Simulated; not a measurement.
# Er2Ni2Si4, LDA: a self-consistent calculation at fixed positions

Program: an electronic-structure code (development build), plane waves with its own PAW datasets. The cell matches entry 2207923 of the Crystallography Open Database, at 0.988 times its volume per atom.

## Input

Lengths are in Å, energies in eV and positions fractional. Keys for the starting density, mixing and convergence are left out.

```yaml
crystal:
  lattice:
    - [1.96352472, 8.21908149, 0.0]
    - [1.96352472, -8.21908149, 0.0]
    - [0.0, 0.0, -3.91668968]
  atoms:
    - { symbol: Er, position: [0.10553, 0.89447, 0.75] }
    - { symbol: Er, position: [0.89447, 0.10553, 0.25] }
    - { symbol: Ni, position: [0.32389, 0.67611, 0.75] }
    - { symbol: Ni, position: [0.67611, 0.32389, 0.25] }
    - { symbol: Si, position: [0.46055, 0.53945, 0.75] }
    - { symbol: Si, position: [0.53945, 0.46055, 0.25] }
    - { symbol: Si, position: [0.74973, 0.25027, 0.75] }
    - { symbol: Si, position: [0.25027, 0.74973, 0.25] }
kpoints:
  mp_grid: { grid: [5, 5, 5], shift: [0.5, 0.5, 0.5] }
magnetization:
  spin_polarized: false
scf:
  occupations: { method: fermi_dirac }
  lower_state_search: "off"
hamiltonian:
  pseudopotentials: { kind: paw }
  xc: lda
basis:
  ecutwfc: 420
```

## Result

- Free energy: -37712.0237 eV per cell, -4714.0030 eV per atom (its zero depends on the PAW datasets)
- Energy extrapolated to zero smearing: -37711.4722 eV per cell
- Valence electrons: 96
- k-points at the start of the run: 27
- Spin: not polarised

Electrons near each atom are the smooth valence density's integral over a sphere (radii in Å: Er 1.40, Ni 1.38, Si 1.40). The spheres may overlap, only waves up to 11 Å⁻¹ are summed, and the values aren't ionic charges.

| Atom | Electrons |
|---|---|
| Er 1 | 20.11 |
| Er 2 | 20.11 |
| Ni 3 | 18.30 |
| Ni 4 | 18.30 |
| Si 5 | 3.65 |
| Si 6 | 3.65 |
| Si 7 | 3.71 |
| Si 8 | 3.71 |

Long-wave Fourier components of the smooth valence density, as its integral over the cell times exp(-iG·r), in electrons:

| h k l | d, Å | Re | Im |
|---|---|---|---|
| 1 -1 0 | 8.219 | -11.5 | 0.00 |
| 2 -2 0 | 4.109 | -32.8 | 0.00 |
| 0 1 0 | 3.820 | 9.20 | 0.00 |
| 1 0 0 | 3.820 | 9.20 | 0.00 |
| 1 -1 1 | 3.536 | 6.05 | 0.00 |
| 1 -1 -1 | 3.536 | -6.05 | 0.00 |
| 1 -2 0 | 3.192 | 13.5 | 0.00 |
| 2 -1 0 | 3.192 | 13.5 | 0.00 |
| 2 -2 1 | 2.835 | 37.0 | 0.00 |
| 2 -2 -1 | 2.835 | -37.0 | 0.00 |
| 3 -3 0 | 2.740 | 4.71 | 0.00 |
| 0 1 1 | 2.735 | -38.8 | 0.00 |
| 0 1 -1 | 2.735 | 38.8 | 0.00 |
| 1 0 1 | 2.735 | 38.8 | 0.00 |

This state isn't known to be the ground state.
